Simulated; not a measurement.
# Cs2Y2Cd2Se6, r2SCAN: a self-consistent calculation at fixed positions

Program: an electronic-structure code (development build), plane waves with its own PAW datasets. The cell is a slab in vacuum. It was generated, and needn't be a real material.

## Input

Lengths are in Å, energies in eV and positions fractional. Keys for the starting density, mixing and convergence are left out.

```yaml
crystal:
  lattice:
    - [11.00997, 0.0, 0.0]
    - [-0.014364, -8.179734, 0.0]
    - [0.0, 0.0, 20.26738304]
  atoms:
    - { symbol: Cs, position: [0.744376, 0.627112, 0.58060693] }
    - { symbol: Cs, position: [0.249268, 0.554825, 0.47911339] }
    - { symbol: "Y", position: [0.000124, 0.007781, 0.42539007] }
    - { symbol: "Y", position: [0.497202, 0.01546, 0.4263909] }
    - { symbol: Cd, position: [0.756621, 0.15489, 0.5217934] }
    - { symbol: Cd, position: [0.252846, 0.018204, 0.55171796] }
    - { symbol: Se, position: [0.935551, 0.321523, 0.5076393] }
    - { symbol: Se, position: [0.441317, 0.860247, 0.55808656] }
    - { symbol: Se, position: [0.047412, 0.857475, 0.54196843] }
    - { symbol: Se, position: [0.552128, 0.312235, 0.50059189] }
    - { symbol: Se, position: [0.731921, 0.915536, 0.4421152] }
    - { symbol: Se, position: [0.270094, 0.141157, 0.41939307] }
kpoints:
  mp_grid: { grid: [2, 3, 1], shift: [0.5, 0.0, 0.0] }
magnetization:
  spin_polarized: false
scf:
  occupations: { method: fermi_dirac }
  lower_state_search: "off"
hamiltonian:
  pseudopotentials: { kind: paw }
  xc: r2scan
efield:
  axis: 3
  dipole_correction: true
basis:
  ecutwfc: 500
```

## Result

- Free energy: -68507.7877 eV per cell, -5708.9823 eV per atom (its zero depends on the PAW datasets)
- Energy extrapolated to zero smearing: -68507.7873 eV per cell
- Valence electrons: 176
- k-points at the start of the run: 3
- Spin: not polarised

Electrons near each atom are the smooth valence density's integral over a sphere (radii in Å: Cs 1.40, Y 1.40, Cd 1.40, Se 1.40). The spheres may overlap, only waves up to 11 Å⁻¹ are summed, and the values aren't ionic charges.

| Atom | Electrons |
|---|---|
| Cs 1 | 6.68 |
| Cs 2 | 6.68 |
| Y 3 | 8.67 |
| Y 4 | 8.76 |
| Cd 5 | 18.83 |
| Cd 6 | 18.69 |
| Se 7 | 15.02 |
| Se 8 | 15.02 |
| Se 9 | 15.03 |
| Se 10 | 14.98 |
| Se 11 | 15.11 |
| Se 12 | 15.04 |

Long-wave Fourier components of the smooth valence density, as its integral over the cell times exp(-iG·r), in electrons:

| h k l | d, Å | Re | Im |
|---|---|---|---|
| 0 0 1 | 20.267 | -165 | -0.14 |
| 1 0 0 | 11.010 | -3.73 | 0.78 |
| 0 0 2 | 10.134 | 134 | -1.81 |
| 1 0 1 | 9.675 | 2.44 | -1.47 |
| 1 0 -1 | 9.675 | 3.27 | -2.93 |
| 0 1 0 | 8.180 | 65.2 | -19.7 |
| 0 1 1 | 7.585 | -69.0 | 13.9 |
| 0 1 -1 | 7.585 | -49.6 | 26.0 |
| 1 0 2 | 7.456 | -1.20 | 4.52 |
| 1 0 -2 | 7.456 | 0.19 | 7.68 |
| 0 0 3 | 6.756 | -91.7 | 6.85 |
| 1 -1 0 | 6.572 | -11.6 | -14.9 |
| 1 1 0 | 6.561 | 5.70 | -12.1 |
| 0 1 2 | 6.365 | 59.3 | -12.2 |

This state isn't known to be the ground state.
